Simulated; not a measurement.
# K4O6Te2, a composed functional: a self-consistent calculation at fixed positions

Program: an electronic-structure code (development build), plane waves with its own PAW datasets. The cell is strained, with displaced atoms. It was generated, and needn't be a real material.

## Input

Lengths are in Å, energies in eV and positions fractional. Keys for the starting density, mixing and convergence are left out.

```yaml
crystal:
  lattice:
    - [3.112909, 5.407628, 0.016264]
    - [-3.047941, 5.370119, -0.099388]
    - [0.130204, -0.05403, 7.01306]
  atoms:
    - { symbol: K, position: [0.002261, 0.01715, 0.99109] }
    - { symbol: O, position: [0.271736, 0.125591, 0.263022] }
    - { symbol: O, position: [0.671788, 0.237657, 0.244045] }
    - { symbol: O, position: [0.106978, 0.626387, 0.262965] }
    - { symbol: O, position: [0.723531, 0.888818, 0.725265] }
    - { symbol: O, position: [0.402926, 0.729198, 0.718733] }
    - { symbol: O, position: [0.874534, 0.40132, 0.728668] }
    - { symbol: K, position: [0.348727, 0.304584, 0.621919] }
    - { symbol: K, position: [0.672494, 0.665751, 0.378142] }
    - { symbol: Te, position: [0.340201, 0.350851, 0.134256] }
    - { symbol: Te, position: [0.682488, 0.653509, 0.863272] }
    - { symbol: K, position: [0.014879, 0.985943, 0.505311] }
kpoints:
  mp_grid: { grid: [4, 4, 3], shift: [0.0, 0.0, 0.0] }
magnetization:
  spin_polarized: false
scf:
  occupations: { method: fermi_dirac }
  lower_state_search: "off"
hamiltonian:
  pseudopotentials: { kind: paw }
  xc: { exchange: { pbe: 0.47, b88: 0.53 }, correlation: lyp }
basis:
  ecutwfc: 420
```

## Result

- Free energy: -23554.4808 eV per cell, -1962.8734 eV per atom (its zero depends on the PAW datasets)
- Energy extrapolated to zero smearing: -23554.4808 eV per cell
- Valence electrons: 104
- k-points at the start of the run: 26
- Spin: not polarised

Electrons near each atom are the smooth valence density's integral over a sphere (radii in Å: K 1.40, O 0.95, Te 1.40). The spheres may overlap, only waves up to 11 Å⁻¹ are summed, and the values aren't ionic charges.

| Atom | Electrons |
|---|---|
| K 1 | 7.89 |
| O 2 | 5.67 |
| O 3 | 5.62 |
| O 4 | 5.76 |
| O 5 | 5.70 |
| O 6 | 5.71 |
| O 7 | 5.93 |
| K 8 | 7.86 |
| K 9 | 7.86 |
| Te 10 | 14.83 |
| Te 11 | 15.46 |
| K 12 | 7.90 |

Long-wave Fourier components of the smooth valence density, as the integral over the cell of the density times exp(-iG·r), in electrons:

| h k l | d, Å | Re | Im |
|---|---|---|---|
| 0 0 1 | 7.009 | 3.58 | 0.66 |
| 1 1 0 | 5.388 | -6.57 | -0.99 |
| 1 0 0 | 5.375 | -6.03 | 2.85 |
| 0 1 0 | 5.317 | -7.11 | -0.12 |
| 0 1 -1 | 4.321 | 12.1 | -2.36 |
| 1 0 1 | 4.317 | -19.9 | -0.53 |
| 1 1 -1 | 4.305 | -19.9 | 2.99 |
| 1 1 1 | 4.239 | 17.7 | -1.02 |
| 1 0 -1 | 4.215 | 15.1 | 2.01 |
| 0 1 1 | 4.157 | -21.7 | -2.14 |
| 0 0 2 | 3.504 | -19.6 | -3.31 |
| 2 1 0 | 3.120 | 31.7 | -1.14 |
| 1 2 0 | 3.086 | 30.6 | -0.20 |
| 1 -1 0 | 3.079 | 28.8 | -1.93 |

This state isn't known to be the ground state.
